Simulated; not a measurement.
# AsH2, PBE: a self-consistent calculation at fixed positions

Program: an electronic-structure code (development build), plane waves with its own PAW datasets. The cell is a known structure type with other elements put in, at an estimated volume. It was generated, and needn't be a real material.

## Input

Lengths are in Å, energies in eV and positions fractional. Keys for the starting density, mixing and convergence are left out.

```yaml
crystal:
  lattice:
    - [0.0, 2.469298, 2.469298]
    - [2.469298, 0.0, 2.469298]
    - [2.469298, 2.469298, 0.0]
  atoms:
    - { symbol: As, position: [0.0, 0.0, 0.0] }
    - { symbol: H, position: [0.25, 0.25, 0.25] }
    - { symbol: H, position: [0.75, 0.75, 0.75] }
kpoints:
  mp_grid: { grid: [6, 6, 6], shift: [0.0, 0.0, 0.0] }
magnetization:
  spin_polarized: false
scf:
  occupations: { method: fermi_dirac, width: 0.0615 }
  lower_state_search: "off"
hamiltonian:
  pseudopotentials: { kind: paw }
  xc: pbe
basis:
  ecutwfc: 420
```

## Result

- Free energy: -4885.4839 eV per cell, -1628.4946 eV per atom (its zero depends on the PAW datasets)
- Energy extrapolated to zero smearing: -4885.4796 eV per cell
- Valence electrons: 17
- k-points at the start of the run: 16
- Spin: not polarised

Electrons near each atom are the smooth valence density's integral over a sphere (radii in Å: As 1.40, H 0.66). The spheres may overlap, only waves up to 11 Å⁻¹ are summed, and the values aren't ionic charges.

| Atom | Electrons |
|---|---|
| As 1 | 13.71 |
| H 2 | 0.57 |
| H 3 | 0.57 |

Long-wave Fourier components of the smooth valence density, as its integral over the cell times exp(-iG·r), in electrons:

| h k l | d, Å | Re | Im |
|---|---|---|---|
| 0 0 1 | 2.851 | 9.62 | 0.00 |
| 0 1 0 | 2.851 | 9.62 | 0.00 |
| 1 0 0 | 2.851 | 9.62 | 0.00 |
| 1 1 1 | 2.851 | 9.62 | 0.00 |
| 0 1 1 | 2.469 | 7.56 | 0.00 |
| 1 0 1 | 2.469 | 7.56 | 0.00 |
| 1 1 0 | 2.469 | 7.56 | 0.00 |
| 1 2 1 | 1.746 | 6.79 | 0.00 |
| 2 1 1 | 1.746 | 6.79 | 0.00 |
| 0 1 -1 | 1.746 | 6.79 | 0.00 |
| 1 0 -1 | 1.746 | 6.79 | 0.00 |
| 1 1 2 | 1.746 | 6.79 | 0.00 |
| 1 -1 0 | 1.746 | 6.79 | 0.00 |
| 0 1 2 | 1.489 | 5.06 | 0.00 |

This state isn't known to be the ground state.
